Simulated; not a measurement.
# CoFeSb, PBE: a self-consistent calculation at fixed positions

Program: an electronic-structure code (development build), plane waves with its own PAW datasets. The cell is a known structure type with other elements put in, then strained and with its atoms displaced. It was generated, and needn't be a real material.

## Input

Lengths are in Å, energies in eV and positions fractional. Keys for the starting density, mixing and convergence are left out.

```yaml
crystal:
  lattice:
    - [0.000321, 2.71095, 2.711261]
    - [2.710818, 0.000302, 2.711281]
    - [2.710903, 2.711055, 0.000217]
  atoms:
    - { symbol: Co, position: [0.7695, 0.766808, 0.719507] }
    - { symbol: Fe, position: [0.274849, 0.254276, 0.233103] }
    - { symbol: Sb, position: [0.999572, 0.013091, 0.003785] }
kpoints:
  mp_grid: { grid: [6, 6, 6], shift: [0.0, 0.0, 0.0] }
magnetization:
  spin_polarized: false
scf:
  occupations: { method: fermi_dirac }
  lower_state_search: "off"
hamiltonian:
  pseudopotentials: { kind: paw }
  xc: pbe
basis:
  ecutwfc: 420
```

## Result

- Free energy: -16088.6916 eV per cell, -5362.8972 eV per atom (its zero depends on the PAW datasets)
- Energy extrapolated to zero smearing: -16088.6174 eV per cell
- Valence electrons: 48
- k-points at the start of the run: 112
- Spin: not polarised

Electrons near each atom are the smooth valence density's integral over a sphere (radii in Å: Co 1.39, Fe 1.40, Sb 1.40). The spheres may overlap, only waves up to 11 Å⁻¹ are summed, and the values aren't ionic charges.

| Atom | Electrons |
|---|---|
| Co 1 | 17.42 |
| Fe 2 | 16.49 |
| Sb 3 | 14.13 |

Long-wave Fourier components of the smooth valence density, as its integral over the cell times exp(-iG·r), in electrons:

| h k l | d, Å | Re | Im |
|---|---|---|---|
| 1 1 1 | 3.131 | 9.56 | -2.12 |
| 0 0 1 | 3.130 | 7.94 | 0.74 |
| 0 1 0 | 3.130 | 10.2 | 0.32 |
| 1 0 0 | 3.130 | 8.92 | 1.22 |
| 1 1 0 | 2.711 | -14.1 | 4.04 |
| 1 0 1 | 2.711 | -14.6 | -0.46 |
| 0 1 1 | 2.711 | -14.6 | -2.77 |
| 2 1 1 | 1.917 | 22.5 | -3.88 |
| 1 2 1 | 1.917 | 22.6 | -3.17 |
| 1 1 2 | 1.917 | 22.7 | 0.96 |
| 0 1 -1 | 1.917 | 22.4 | -4.10 |
| 1 0 -1 | 1.917 | 22.1 | -4.80 |
| 1 -1 0 | 1.917 | 22.8 | -0.73 |
| 2 2 1 | 1.635 | 4.66 | 0.34 |

This state isn't known to be the ground state.
